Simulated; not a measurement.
# B6Rh2Ag, a composed functional: a self-consistent calculation at fixed positions

Program: an electronic-structure code (development build), plane waves with its own PAW datasets. The cell is a known structure type with other elements put in, then strained and with its atoms displaced. It was generated, and needn't be a real material.

## Input

Lengths are in Å, energies in eV and positions fractional. Keys for the starting density, mixing and convergence are left out.

```yaml
crystal:
  lattice:
    - [-1.550356, 3.143542, 4.089458]
    - [3.201231, -0.013561, 0.048639]
    - [1.522053, 3.121682, -4.082918]
  atoms:
    - { symbol: B, position: [0.540912, 0.302895, 0.933962] }
    - { symbol: B, position: [0.067014, 0.302603, 0.46167] }
    - { symbol: B, position: [0.460214, 0.690964, 0.066199] }
    - { symbol: B, position: [0.930961, 0.697177, 0.538952] }
    - { symbol: Rh, position: [0.335952, 0.850008, 0.651496] }
    - { symbol: Rh, position: [0.649432, 0.158798, 0.346025] }
    - { symbol: Ag, position: [0.00072, 0.000816, 0.995882] }
    - { symbol: B, position: [0.641742, 0.497955, 0.640849] }
    - { symbol: B, position: [0.359321, 0.506485, 0.360717] }
kpoints:
  mp_grid: { grid: [4, 6, 4], shift: [0.0, 0.5, 0.5] }
magnetization:
  spin_polarized: false
scf:
  occupations: { method: fermi_dirac }
  lower_state_search: "off"
hamiltonian:
  pseudopotentials: { kind: paw }
  xc: { exchange: { rpw86: 0.86, pbe: 0.14 }, correlation: pbe }
basis:
  ecutwfc: 420
```

## Result

- Free energy: -21456.6687 eV per cell, -2384.0743 eV per atom (its zero depends on the PAW datasets)
- Energy extrapolated to zero smearing: -21456.6075 eV per cell
- Valence electrons: 71
- k-points at the start of the run: 48
- Spin: not polarised

Electrons near each atom are the smooth valence density's integral over a sphere (radii in Å: B 1.15, Rh 1.40, Ag 1.40). The spheres may overlap, only waves up to 11 Å⁻¹ are summed, and the values aren't ionic charges.

| Atom | Electrons |
|---|---|
| B 1 | 3.37 |
| B 2 | 3.39 |
| B 3 | 3.38 |
| B 4 | 3.42 |
| Rh 5 | 17.21 |
| Rh 6 | 17.22 |
| Ag 7 | 17.97 |
| B 8 | 3.56 |
| B 9 | 3.58 |

Long-wave Fourier components of the smooth valence density, as its integral over the cell times exp(-iG·r), in electrons:

| h k l | d, Å | Re | Im |
|---|---|---|---|
| 1 0 0 | 4.988 | -2.60 | -0.74 |
| 0 0 1 | 4.977 | -3.22 | 0.32 |
| 1 0 -1 | 4.109 | 3.32 | -0.83 |
| 1 0 1 | 3.132 | 28.6 | 1.49 |
| 0 1 0 | 3.014 | 19.9 | -0.39 |
| 1 -1 -1 | 2.951 | 19.7 | 0.43 |
| 1 -1 0 | 2.860 | -6.12 | -1.51 |
| 0 1 1 | 2.840 | -6.13 | 0.63 |
| 2 0 -1 | 2.512 | 27.5 | 1.08 |
| 1 0 -2 | 2.508 | 27.4 | -0.07 |
| 2 0 0 | 2.494 | 6.51 | -0.75 |
| 0 0 2 | 2.489 | 7.40 | 0.46 |
| 0 1 -1 | 2.377 | 17.2 | -0.56 |
| 1 1 0 | 2.368 | 17.7 | 0.00 |

This state isn't known to be the ground state.
